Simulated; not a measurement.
# Cs2F6Ge, PBE: a self-consistent calculation at fixed positions

Program: an electronic-structure code (development build), plane waves with its own PAW datasets. The cell is a known structure type with other elements put in, then strained and with its atoms displaced. It was generated, and needn't be a real material.

## Input

Lengths are in Å, energies in eV and positions fractional. Keys for the starting density, mixing and convergence are left out.

```yaml
crystal:
  lattice:
    - [6.045132, 0.072969, -0.022865]
    - [-2.959373, 4.900697, 0.002535]
    - [-0.018818, -0.008456, 4.840372]
  atoms:
    - { symbol: Cs, position: [0.319015, 0.645513, 0.696757] }
    - { symbol: Cs, position: [0.64312, 0.33911, 0.209733] }
    - { symbol: F, position: [0.141515, 0.886172, 0.258617] }
    - { symbol: F, position: [0.139371, 0.305723, 0.202916] }
    - { symbol: F, position: [0.730423, 0.89475, 0.215612] }
    - { symbol: F, position: [0.839089, 0.142868, 0.758147] }
    - { symbol: F, position: [0.29392, 0.144031, 0.779577] }
    - { symbol: F, position: [0.819362, 0.703307, 0.765364] }
    - { symbol: Ge, position: [0.030065, 0.030267, 0.973425] }
kpoints:
  mp_grid: { grid: [4, 4, 4], shift: [0.0, 0.5, 0.0] }
magnetization:
  spin_polarized: false
scf:
  occupations: { method: fermi_dirac }
  lower_state_search: "off"
hamiltonian:
  pseudopotentials: { kind: paw }
  xc: pbe
basis:
  ecutwfc: 420
```

## Result

- Free energy: -20492.8039 eV per cell, -2276.9782 eV per atom (its zero depends on the PAW datasets)
- Energy extrapolated to zero smearing: -20492.8039 eV per cell
- Valence electrons: 74
- k-points at the start of the run: 32
- Spin: not polarised

Electrons near each atom are the smooth valence density's integral over a sphere (radii in Å: Cs 1.40, F 0.96, Ge 1.40). The spheres may overlap, only waves up to 11 Å⁻¹ are summed, and the values aren't ionic charges.

| Atom | Electrons |
|---|---|
| Cs 1 | 6.73 |
| Cs 2 | 6.75 |
| F 3 | 6.71 |
| F 4 | 6.78 |
| F 5 | 6.71 |
| F 6 | 6.71 |
| F 7 | 6.82 |
| F 8 | 6.70 |
| Ge 9 | 14.92 |

Long-wave Fourier components of the smooth valence density, as its integral over the cell times exp(-iG·r), in electrons:

| h k l | d, Å | Re | Im |
|---|---|---|---|
| 1 0 0 | 5.212 | 17.2 | -1.20 |
| 1 -1 0 | 5.098 | 19.8 | 1.01 |
| 0 1 0 | 4.936 | 18.7 | -4.22 |
| 0 0 1 | 4.840 | 15.9 | 1.93 |
| 1 0 -1 | 3.562 | 11.7 | 0.06 |
| 1 0 1 | 3.532 | 9.39 | -0.06 |
| 1 -1 -1 | 3.518 | 12.8 | -1.57 |
| 1 -1 1 | 3.502 | 12.7 | 1.30 |
| 0 1 -1 | 3.462 | 11.0 | -5.14 |
| 0 1 1 | 3.450 | 10.7 | -5.44 |
| 2 -1 0 | 3.022 | 5.68 | 0.71 |
| 1 1 0 | 2.921 | 5.62 | -2.08 |
| 1 -2 0 | 2.860 | 6.13 | -0.39 |
| 2 0 0 | 2.606 | -10.4 | -3.74 |

This state isn't known to be the ground state.
